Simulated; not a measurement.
# V2Li2O4, r2SCAN +U: a self-consistent calculation at fixed positions

Program: an electronic-structure code (development build), plane waves with its own PAW datasets. The cell is a known structure type with other elements put in, at an estimated volume. It was generated, and needn't be a real material.

## Input

Lengths are in Å, energies in eV and positions fractional. Keys for the starting density, mixing and convergence are left out.

```yaml
crystal:
  lattice:
    - [2.85231201, 0.0, 0.0]
    - [0.0, 5.85410306, 0.0]
    - [0.0, 0.0, 4.64911506]
  atoms:
    - { symbol: V, position: [0.25, 0.6347, 0.25], spin: 2.0 }
    - { symbol: V, position: [0.75, 0.3653, 0.75], spin: 2.0 }
    - { symbol: Li, position: [0.25, 0.126, 0.25], spin: 0.0 }
    - { symbol: Li, position: [0.75, 0.874, 0.75], spin: 0.0 }
    - { symbol: O, position: [0.25, 0.144, 0.75], spin: 0.0 }
    - { symbol: O, position: [0.75, 0.856, 0.25], spin: 0.0 }
    - { symbol: O, position: [0.25, 0.602, 0.75], spin: 0.0 }
    - { symbol: O, position: [0.75, 0.398, 0.25], spin: 0.0 }
kpoints:
  mp_grid: { grid: [6, 3, 4], shift: [0.5, 0.0, 0.5] }
magnetization:
  spin_polarized: true
scf:
  occupations: { method: fermi_dirac }
hamiltonian:
  pseudopotentials: { kind: paw }
  xc: r2scan
  hubbard: { projectors: atomic, sites: [{ species: V, l: d, u_eff: 1.8 }] }
basis:
  ecutwfc: 500
```

## Result

- Free energy: -8524.7741 eV per cell, -1065.5968 eV per atom (its zero depends on the PAW datasets)
- Energy extrapolated to zero smearing: -8524.7732 eV per cell
- Valence electrons: 56
- k-points at the start of the run: 36 (the crystal's symmetry wasn't imposed)
- Spin: collinear
- Total spin moment of the cell: about 0.0 μB

Electrons near each atom are the smooth valence density's integral over a sphere (radii in Å: V 1.40, Li 1.40, O 0.95). The spheres may overlap, only waves up to 11 Å⁻¹ are summed, and the values aren't ionic charges. The spin moments are the program's own, from other spheres that don't overlap.

| Atom | Electrons | Spin moment, μB |
|---|---|---|
| V 1 | 12.77 | 1.49 |
| V 2 | 12.77 | -1.49 |
| Li 3 | 3.10 | 0.00 |
| Li 4 | 3.10 | 0.00 |
| O 5 | 5.78 | -0.02 |
| O 6 | 5.78 | 0.02 |
| O 7 | 5.78 | 0.00 |
| O 8 | 5.78 | 0.00 |

Long-wave Fourier components of the smooth valence density, as its integral over the cell times exp(-iG·r), in electrons:

| h k l | d, Å | Re | Im |
|---|---|---|---|
| 0 1 0 | 5.854 | -13.3 | 0.00 |
| 0 1 1 | 3.641 | 12.9 | 0.01 |
| 0 1 -1 | 3.641 | -12.9 | 0.01 |
| 0 2 0 | 2.927 | -1.59 | 0.00 |
| 1 1 0 | 2.564 | 6.95 | 0.00 |
| 1 -1 0 | 2.564 | -6.95 | 0.00 |
| 0 2 1 | 2.477 | -2.43 | 0.00 |
| 0 2 -1 | 2.477 | 2.43 | 0.00 |
| 1 0 1 | 2.431 | -1.95 | 0.01 |
| 1 0 -1 | 2.431 | 1.95 | 0.01 |
| 0 0 2 | 2.325 | -31.3 | 0.00 |
| 1 1 1 | 2.245 | 5.10 | -0.02 |
| 1 1 -1 | 2.245 | -5.10 | -0.02 |
| 1 -1 1 | 2.245 | 5.10 | -0.02 |

This state isn't known to be the ground state.
